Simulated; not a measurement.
# Ge2Ag2La2, r2SCAN: a self-consistent calculation at fixed positions

Program: an electronic-structure code (development build), plane waves with its own PAW datasets. The cell is disordered. It was generated, and needn't be a real material.

## Input

Lengths are in Å, energies in eV and positions fractional. Keys for the starting density, mixing and convergence are left out.

```yaml
crystal:
  lattice:
    - [5.097762, 0.215999, -0.149385]
    - [-1.735764, 5.077175, -1.212757]
    - [-0.340605, -0.104219, 6.107598]
  atoms:
    - { symbol: Ge, position: [0.15471, 0.540976, 0.888626] }
    - { symbol: Ge, position: [0.547461, 0.842098, 0.213391] }
    - { symbol: Ag, position: [0.310077, 0.578821, 0.493799] }
    - { symbol: Ag, position: [0.720955, 0.428611, 0.267304] }
    - { symbol: La, position: [0.100338, 0.074376, 0.081891] }
    - { symbol: La, position: [0.574686, 0.192249, 0.690532] }
kpoints:
  mp_grid: { grid: [4, 4, 3], shift: [0.0, 0.0, 0.5] }
magnetization:
  spin_polarized: false
scf:
  occupations: { method: fermi_dirac }
  lower_state_search: "off"
hamiltonian:
  pseudopotentials: { kind: paw }
  xc: r2scan
basis:
  ecutwfc: 500
```

## Result

- Free energy: -36344.3480 eV per cell, -6057.3913 eV per atom (its zero depends on the PAW datasets)
- Energy extrapolated to zero smearing: -36344.2789 eV per cell
- Valence electrons: 88
- k-points at the start of the run: 26
- Spin: not polarised

Electrons near each atom are the smooth valence density's integral over a sphere (radii in Å: Ge 1.40, Ag 1.40, La 1.40). The spheres may overlap, only waves up to 11 Å⁻¹ are summed, and the values aren't ionic charges.

| Atom | Electrons |
|---|---|
| Ge 1 | 13.01 |
| Ge 2 | 13.00 |
| Ag 3 | 18.17 |
| Ag 4 | 18.09 |
| La 5 | 8.26 |
| La 6 | 8.18 |

Long-wave Fourier components of the smooth valence density, as the integral over the cell of the density times exp(-iG·r), in electrons:

| h k l | d, Å | Re | Im |
|---|---|---|---|
| 0 0 1 | 5.900 | -2.18 | -18.2 |
| 0 1 0 | 5.127 | -25.1 | 3.68 |
| 1 0 0 | 4.857 | -14.1 | -6.49 |
| 0 1 -1 | 4.466 | 7.00 | -2.74 |
| 1 -1 0 | 4.203 | -16.0 | 13.6 |
| 1 0 -1 | 4.069 | -4.68 | -8.25 |
| 1 -1 1 | 3.548 | -3.80 | -8.83 |
| 1 0 1 | 3.495 | 31.2 | 12.5 |
| 0 1 1 | 3.463 | 14.5 | -2.15 |
| 1 -1 -1 | 3.310 | 5.30 | -0.10 |
| 1 1 0 | 3.097 | 8.87 | 1.35 |
| 1 1 -1 | 3.077 | 14.2 | -2.98 |
| 0 0 2 | 2.950 | -7.40 | 2.99 |
| 0 1 -2 | 2.890 | -3.53 | 24.4 |

This state isn't known to be the ground state.
